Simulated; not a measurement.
# Pr3InO, r2SCAN: a self-consistent calculation at fixed positions

Program: an electronic-structure code (development build), plane waves with its own PAW datasets. The cell matches entry 2215687 of the Crystallography Open Database, at 1.005 times its volume per atom.

## Input

Lengths are in Å, energies in eV and positions fractional. Keys for the starting density, mixing and convergence are left out.

```yaml
crystal:
  lattice:
    - [4.990134, 0.0, 0.0]
    - [0.0, 4.990134, 0.0]
    - [0.0, 0.0, 4.990134]
  atoms:
    - { symbol: Pr, position: [0.0, 0.5, 0.5] }
    - { symbol: Pr, position: [0.5, 0.0, 0.5] }
    - { symbol: Pr, position: [0.5, 0.5, 0.0] }
    - { symbol: In, position: [0.0, 0.0, 0.0] }
    - { symbol: O, position: [0.5, 0.5, 0.5] }
kpoints:
  mp_grid: { grid: [4, 4, 4], shift: [0.0, 0.0, 0.0] }
magnetization:
  spin_polarized: false
scf:
  occupations: { method: fermi_dirac }
  lower_state_search: standard
hamiltonian:
  pseudopotentials: { kind: paw }
  xc: r2scan
basis:
  ecutwfc: 500
```

## Result

- Free energy: -27027.7986 eV per cell, -5405.5597 eV per atom (its zero depends on the PAW datasets)
- Energy extrapolated to zero smearing: -27027.4434 eV per cell
- Valence electrons: 58
- k-points at the start of the run: 10
- Spin: not polarised

Electrons near each atom are the smooth valence density's integral over a sphere (radii in Å: Pr 1.40, In 1.40, O 0.95). The spheres may overlap, only waves up to 11 Å⁻¹ are summed, and the values aren't ionic charges.

| Atom | Electrons |
|---|---|
| Pr 1 | 10.47 |
| Pr 2 | 10.47 |
| Pr 3 | 10.47 |
| In 4 | 11.50 |
| O 5 | 5.70 |

Long-wave Fourier components of the smooth valence density, as its integral over the cell times exp(-iG·r), in electrons:

| h k l | d, Å | Re | Im |
|---|---|---|---|
| 0 0 1 | 4.990 | -4.05 | 0.00 |
| 0 1 0 | 4.990 | -4.05 | 0.00 |
| 1 0 0 | 4.990 | -4.05 | 0.00 |
| 0 1 1 | 3.529 | 6.68 | 0.00 |
| 0 1 -1 | 3.529 | 6.68 | 0.00 |
| 1 0 1 | 3.529 | 6.68 | 0.00 |
| 1 0 -1 | 3.529 | 6.68 | 0.00 |
| 1 1 0 | 3.529 | 6.68 | 0.00 |
| 1 -1 0 | 3.529 | 6.68 | 0.00 |
| 1 1 1 | 2.881 | 18.6 | 0.00 |
| 1 1 -1 | 2.881 | 18.6 | 0.00 |
| 1 -1 1 | 2.881 | 18.6 | 0.00 |
| 1 -1 -1 | 2.881 | 18.6 | 0.00 |
| 0 0 2 | 2.495 | 22.5 | 0.00 |

This state isn't known to be the ground state.
